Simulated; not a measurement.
# AuNd, PBE0: a self-consistent calculation at fixed positions

Program: an electronic-structure code (development build), plane waves with its own PAW datasets. The cell is a known structure type with other elements put in, at an estimated volume. It was generated, and needn't be a real material.

## Input

Lengths are in Å, energies in eV and positions fractional. Keys for the starting density, mixing and convergence are left out.

```yaml
crystal:
  lattice:
    - [3.634038, 0.0, 0.0]
    - [0.0, 3.634038, 0.0]
    - [0.0, 0.0, 3.634038]
  atoms:
    - { symbol: Au, position: [0.0, 0.0, 0.0] }
    - { symbol: Nd, position: [0.5, 0.5, 0.5], spin: 3.0 }
kpoints:
  mp_grid: { grid: [3, 3, 3], shift: [0, 0, 0] }
magnetization:
  spin_polarized: true
scf:
  occupations: { method: fermi_dirac }
hamiltonian:
  pseudopotentials: { kind: paw }
  xc: pbe0
basis:
  ecutwfc: 420
```

## Result

The hybrid ran on the mesh above. Its free energy and density were then corrected to a 5×5×5 mesh, by adding the change that a PBE run showed between the two meshes.

- Free energy: -20483.4559 eV per cell, -10241.7280 eV per atom (its zero depends on the PAW datasets)
- Valence electrons: 33
- Spin: collinear
- Total spin moment of the cell: about 2.9 μB

Electrons near each atom are the smooth valence density's integral over a sphere (radii in Å: Au 1.40, Nd 1.40). The spheres may overlap, only waves up to 11 Å⁻¹ are summed, and the values aren't ionic charges. The spin moments are the program's own, from other spheres that don't overlap.

| Atom | Electrons | Spin moment, μB |
|---|---|---|
| Au 1 | 17.94 | 0.10 |
| Nd 2 | 11.46 | 3.15 |

Long-wave Fourier components of the smooth valence density, as its integral over the cell times exp(-iG·r), in electrons:

| h k l | d, Å | Re | Im |
|---|---|---|---|
| 0 0 1 | 3.634 | 5.65 | 0.00 |
| 0 1 0 | 3.634 | 5.64 | 0.00 |
| 1 0 0 | 3.634 | 5.65 | 0.00 |
| 0 1 1 | 2.570 | 15.2 | 0.00 |
| 0 1 -1 | 2.570 | 15.2 | 0.00 |
| 1 0 1 | 2.570 | 15.2 | 0.00 |
| 1 0 -1 | 2.570 | 15.2 | 0.00 |
| 1 1 0 | 2.570 | 15.2 | 0.00 |
| 1 -1 0 | 2.570 | 15.2 | 0.00 |
| 1 1 1 | 2.098 | 3.87 | 0.00 |
| 1 1 -1 | 2.098 | 3.87 | 0.00 |
| 1 -1 1 | 2.098 | 3.87 | 0.00 |
| 1 -1 -1 | 2.098 | 3.87 | 0.00 |
| 0 0 2 | 1.817 | 8.18 | 0.00 |

This state isn't known to be the ground state. A hybrid can settle in a wrong state on a partly filled d or f shell, so these values are doubtful.
